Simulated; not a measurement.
# Ag2, a composed functional: a self-consistent calculation at fixed positions

Program: an electronic-structure code (development build), plane waves with its own PAW datasets. The system is an isolated atom, molecule or cluster in a periodic box.

## Input

Lengths are in Å, energies in eV and positions fractional. Keys for the starting density, mixing and convergence are left out.

```yaml
crystal:
  lattice:
    - [12.218203, 0.0, 0.0]
    - [0.0, 11.142565, 0.0]
    - [0.0, 0.0, 11.595745]
  atoms:
    - { symbol: Ag, position: [0.573873, 0.339856, 0.816631] }
    - { symbol: Ag, position: [0.275532, 0.291286, 0.732166] }
kpoints:
  mp_grid: { grid: [1, 1, 1], shift: [0.0, 0.0, 0.0] }
magnetization:
  spin_polarized: false
scf:
  occupations: { method: fermi_dirac }
  lower_state_search: "off"
hamiltonian:
  pseudopotentials: { kind: paw }
  xc: { exchange: r2scan, correlation: pbe }
basis:
  ecutwfc: 500
```

## Result

- Free energy: -15201.3289 eV per cell, -7600.6644 eV per atom (its zero depends on the PAW datasets)
- Energy extrapolated to zero smearing: -15201.3235 eV per cell
- Valence electrons: 38
- k-points at the start of the run: 1
- Spin: not polarised

Electrons near each atom are the smooth valence density's integral over a sphere (radii in Å: Ag 1.40). The spheres may overlap, only waves up to 11 Å⁻¹ are summed, and the values aren't ionic charges.

| Atom | Electrons |
|---|---|
| Ag 1 | 17.80 |
| Ag 2 | 17.80 |

Long-wave Fourier components of the smooth valence density, as its integral over the cell times exp(-iG·r), in electrons:

| h k l | d, Å | Re | Im |
|---|---|---|---|
| 1 0 0 | 12.218 | -19.6 | -10.0 |
| 0 0 1 | 11.596 | 5.43 | 35.1 |
| 0 1 0 | 11.143 | -14.5 | -33.3 |
| 1 0 1 | 8.411 | 4.12 | -12.4 |
| 1 0 -1 | 8.411 | -16.5 | 22.8 |
| 1 1 0 | 8.233 | -1.02 | 16.7 |
| 1 -1 0 | 8.233 | 19.6 | -16.1 |
| 0 1 1 | 8.034 | 27.5 | -17.5 |
| 0 1 -1 | 8.034 | -34.2 | 9.05 |
| 1 1 1 | 6.713 | -7.60 | 0.70 |
| 1 1 -1 | 6.713 | 23.1 | 5.03 |
| 1 -1 1 | 6.713 | 12.9 | 11.6 |
| 1 -1 -1 | 6.713 | -15.3 | -26.0 |
| 2 0 0 | 6.109 | -5.78 | -8.02 |

This state isn't known to be the ground state.
